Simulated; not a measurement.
# Ba2V2O8, PBEsol: a self-consistent calculation at fixed positions

Program: an electronic-structure code (development build), plane waves with its own PAW datasets. The cell is a known structure type with other elements put in, at an estimated volume. It was generated, and needn't be a real material.

## Input

Lengths are in Å, energies in eV and positions fractional. Keys for the starting density, mixing and convergence are left out.

```yaml
crystal:
  lattice:
    - [-3.80300275, 3.80300275, 3.33885663]
    - [3.80300275, -3.80300275, 3.33885663]
    - [3.80300275, 3.80300275, -3.33885663]
  atoms:
    - { symbol: Ba, position: [0.875, 0.125, 0.75] }
    - { symbol: Ba, position: [0.125, 0.875, 0.25] }
    - { symbol: V, position: [0.625, 0.375, 0.25] }
    - { symbol: V, position: [0.375, 0.625, 0.75] }
    - { symbol: O, position: [0.6346, 0.2067, 0.4279] }
    - { symbol: O, position: [0.2067, 0.2788, 0.5721] }
    - { symbol: O, position: [0.2788, 0.2067, 0.0721] }
    - { symbol: O, position: [0.2067, 0.6346, 0.9279] }
    - { symbol: O, position: [0.3654, 0.7933, 0.5721] }
    - { symbol: O, position: [0.7933, 0.3654, 0.0721] }
    - { symbol: O, position: [0.7212, 0.7933, 0.9279] }
    - { symbol: O, position: [0.7933, 0.7212, 0.4279] }
kpoints:
  mp_grid: { grid: [4, 4, 4], shift: [0.0, 0.0, 0.0] }
magnetization:
  spin_polarized: false
scf:
  occupations: { method: fermi_dirac }
  lower_state_search: "off"
hamiltonian:
  pseudopotentials: { kind: paw }
  xc: pbesol
basis:
  ecutwfc: 420
```

## Result

- Free energy: -21989.5367 eV per cell, -1832.4614 eV per atom (its zero depends on the PAW datasets)
- Energy extrapolated to zero smearing: -21989.3766 eV per cell
- Valence electrons: 94
- k-points at the start of the run: 13
- Spin: not polarised

Electrons near each atom are the smooth valence density's integral over a sphere (radii in Å: Ba 1.40, V 1.40, O 0.95). The spheres may overlap, only waves up to 11 Å⁻¹ are summed, and the values aren't ionic charges.

| Atom | Electrons |
|---|---|
| Ba 1 | 7.51 |
| Ba 2 | 7.51 |
| V 3 | 14.24 |
| V 4 | 14.24 |
| O 5 | 5.60 |
| O 6 | 5.60 |
| O 7 | 5.60 |
| O 8 | 5.60 |
| O 9 | 5.60 |
| O 10 | 5.60 |
| O 11 | 5.60 |
| O 12 | 5.60 |

Long-wave Fourier components of the smooth valence density, as its integral over the cell times exp(-iG·r), in electrons:

| h k l | d, Å | Re | Im |
|---|---|---|---|
| 0 1 0 | 5.018 | -9.06 | 0.00 |
| 0 1 -1 | 5.018 | 9.06 | 0.00 |
| 1 0 0 | 5.018 | -9.06 | 0.00 |
| 1 0 -1 | 5.018 | -9.06 | 0.00 |
| 1 -1 -1 | 3.803 | 36.5 | 0.00 |
| 1 -1 1 | 3.803 | -36.5 | 0.00 |
| 1 -2 0 | 3.031 | 17.1 | 0.00 |
| 2 -1 -1 | 3.031 | -17.1 | 0.00 |
| 0 1 1 | 3.031 | -17.1 | 0.00 |
| 0 1 -2 | 3.031 | 17.1 | 0.00 |
| 1 0 1 | 3.031 | 17.1 | 0.00 |
| 1 0 -2 | 3.031 | 17.1 | 0.00 |
| 1 -2 1 | 3.031 | 17.1 | 0.00 |
| 2 -1 0 | 3.031 | 17.1 | 0.00 |

This state isn't known to be the ground state.
